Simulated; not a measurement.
# Ni6O8, a composed functional: a self-consistent calculation at fixed positions

Program: an electronic-structure code (development build), plane waves with its own PAW datasets. The cell is a known structure type with other elements put in, at an estimated volume. It was generated, and needn't be a real material.

## Input

Lengths are in Å, energies in eV and positions fractional. Keys for the starting density, mixing and convergence are left out.

```yaml
crystal:
  lattice:
    - [0.0, 3.997176, 3.997176]
    - [3.997176, 0.0, 3.997176]
    - [3.997176, 3.997176, 0.0]
  atoms:
    - { symbol: Ni, position: [0.625, 0.625, 0.625] }
    - { symbol: Ni, position: [0.125, 0.625, 0.625] }
    - { symbol: Ni, position: [0.625, 0.625, 0.125] }
    - { symbol: Ni, position: [0.625, 0.125, 0.625] }
    - { symbol: O, position: [0.388, 0.388, 0.388] }
    - { symbol: O, position: [0.414, 0.862, 0.862] }
    - { symbol: O, position: [0.388, 0.388, 0.836] }
    - { symbol: O, position: [0.862, 0.414, 0.862] }
    - { symbol: O, position: [0.836, 0.388, 0.388] }
    - { symbol: O, position: [0.862, 0.862, 0.862] }
    - { symbol: O, position: [0.388, 0.836, 0.388] }
    - { symbol: O, position: [0.862, 0.862, 0.414] }
    - { symbol: Ni, position: [0.0, 0.0, 0.0] }
    - { symbol: Ni, position: [0.25, 0.25, 0.25] }
kpoints:
  mp_grid: { grid: [4, 4, 4], shift: [0.0, 0.0, 0.0] }
magnetization:
  spin_polarized: false
scf:
  occupations: { method: fermi_dirac }
  lower_state_search: "off"
hamiltonian:
  pseudopotentials: { kind: paw }
  xc: { exchange: r2scan, correlation: pbesol }
basis:
  ecutwfc: 500
```

## Result

- Free energy: -39651.4328 eV per cell, -2832.2452 eV per atom (its zero depends on the PAW datasets)
- Energy extrapolated to zero smearing: -39651.3296 eV per cell
- Valence electrons: 156
- k-points at the start of the run: 8
- Spin: not polarised

Electrons near each atom are the smooth valence density's integral over a sphere (radii in Å: Ni 1.38, O 0.95). The spheres may overlap, only waves up to 11 Å⁻¹ are summed, and the values aren't ionic charges.

| Atom | Electrons |
|---|---|
| Ni 1 | 18.86 |
| Ni 2 | 18.86 |
| Ni 3 | 18.86 |
| Ni 4 | 18.86 |
| O 5 | 5.77 |
| O 6 | 5.77 |
| O 7 | 5.77 |
| O 8 | 5.77 |
| O 9 | 5.77 |
| O 10 | 5.77 |
| O 11 | 5.77 |
| O 12 | 5.77 |
| Ni 13 | 18.06 |
| Ni 14 | 18.06 |

Long-wave Fourier components of the smooth valence density, as its integral over the cell times exp(-iG·r), in electrons:

| h k l | d, Å | Re | Im |
|---|---|---|---|
| 0 0 1 | 4.615 | -10.0 | 10.0 |
| 0 1 0 | 4.615 | -10.0 | 10.0 |
| 1 0 0 | 4.615 | -10.0 | 10.0 |
| 1 1 1 | 4.615 | -10.0 | -10.0 |
| 0 1 -1 | 2.826 | 27.2 | 0.00 |
| 1 0 -1 | 2.826 | 27.2 | 0.00 |
| 1 1 2 | 2.826 | 27.2 | 0.00 |
| 1 2 1 | 2.826 | 27.2 | 0.00 |
| 1 -1 0 | 2.826 | 27.2 | 0.00 |
| 2 1 1 | 2.826 | 27.2 | 0.00 |
| 0 1 2 | 2.410 | 28.1 | 28.1 |
| 0 2 1 | 2.410 | 28.1 | 28.1 |
| 1 0 2 | 2.410 | 28.1 | 28.1 |
| 1 1 -1 | 2.410 | 28.1 | -28.1 |

This state isn't known to be the ground state.
